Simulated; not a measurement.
# Sr2F12Pb2, PBE: a self-consistent calculation at fixed positions

Program: an electronic-structure code (development build), plane waves with its own PAW datasets. The cell matches entry 1537424 of the Crystallography Open Database, at 1.045 times its volume per atom.

## Input

Lengths are in Å, energies in eV and positions fractional. Keys for the starting density, mixing and convergence are left out.

```yaml
crystal:
  lattice:
    - [5.287412, 0.0, 0.0]
    - [0.0, 5.287412, 0.0]
    - [0.0, 0.0, 9.093132]
  atoms:
    - { symbol: Sr, position: [0.0, 0.0, 0.0] }
    - { symbol: Sr, position: [0.0, 0.0, 0.5] }
    - { symbol: F, position: [0.196, 0.196, 0.25] }
    - { symbol: F, position: [0.804, 0.196, 0.75] }
    - { symbol: F, position: [0.804, 0.804, 0.25] }
    - { symbol: F, position: [0.196, 0.804, 0.75] }
    - { symbol: F, position: [0.804, 0.804, 0.75] }
    - { symbol: F, position: [0.196, 0.804, 0.25] }
    - { symbol: F, position: [0.196, 0.196, 0.75] }
    - { symbol: F, position: [0.804, 0.196, 0.25] }
    - { symbol: F, position: [0.0, 0.5, 0.5] }
    - { symbol: F, position: [0.5, 0.0, 0.0] }
    - { symbol: F, position: [0.5, 0.5, 0.0] }
    - { symbol: F, position: [0.5, 0.5, 0.5] }
    - { symbol: Pb, position: [0.5, 0.5, 0.25] }
    - { symbol: Pb, position: [0.5, 0.5, 0.75] }
kpoints:
  mp_grid: { grid: [4, 4, 2], shift: [0.0, 0.0, 0.0] }
magnetization:
  spin_polarized: false
scf:
  occupations: { method: fermi_dirac }
  lower_state_search: "off"
hamiltonian:
  pseudopotentials: { kind: paw }
  xc: pbe
basis:
  ecutwfc: 420
```

## Result

- Free energy: -40603.6911 eV per cell, -2537.7307 eV per atom (its zero depends on the PAW datasets)
- Energy extrapolated to zero smearing: -40603.5781 eV per cell
- Valence electrons: 132
- k-points at the start of the run: 12
- Spin: not polarised

Electrons near each atom are the smooth valence density's integral over a sphere (radii in Å: Sr 1.40, F 0.96, Pb 1.40). The spheres may overlap, only waves up to 11 Å⁻¹ are summed, and the values aren't ionic charges.

| Atom | Electrons |
|---|---|
| Sr 1 | 7.92 |
| Sr 2 | 7.92 |
| F 3 | 6.63 |
| F 4 | 6.63 |
| F 5 | 6.63 |
| F 6 | 6.63 |
| F 7 | 6.63 |
| F 8 | 6.63 |
| F 9 | 6.63 |
| F 10 | 6.63 |
| F 11 | 6.61 |
| F 12 | 6.61 |
| F 13 | 6.65 |
| F 14 | 6.65 |
| Pb 15 | 11.74 |
| Pb 16 | 11.74 |

Long-wave Fourier components of the smooth valence density, as the integral over the cell of the density times exp(-iG·r), in electrons:

| h k l | d, Å | Re | Im |
|---|---|---|---|
| 0 1 0 | 5.287 | -2.77 | 0.00 |
| 1 0 0 | 5.287 | -2.77 | 0.00 |
| 0 1 1 | 4.571 | 13.2 | 0.00 |
| 0 1 -1 | 4.571 | 13.2 | 0.00 |
| 1 0 1 | 4.571 | -13.2 | 0.00 |
| 1 0 -1 | 4.571 | -13.2 | 0.00 |
| 0 0 2 | 4.547 | -32.2 | 0.00 |
| 1 1 0 | 3.739 | 34.3 | 0.00 |
| 1 -1 0 | 3.739 | 34.3 | 0.00 |
| 0 1 2 | 3.447 | 0.28 | 0.00 |
| 0 1 -2 | 3.447 | 0.28 | 0.00 |
| 1 0 2 | 3.447 | 0.28 | 0.00 |
| 1 0 -2 | 3.447 | 0.28 | 0.00 |
| 1 1 2 | 2.888 | -9.91 | 0.00 |

This state isn't known to be the ground state.
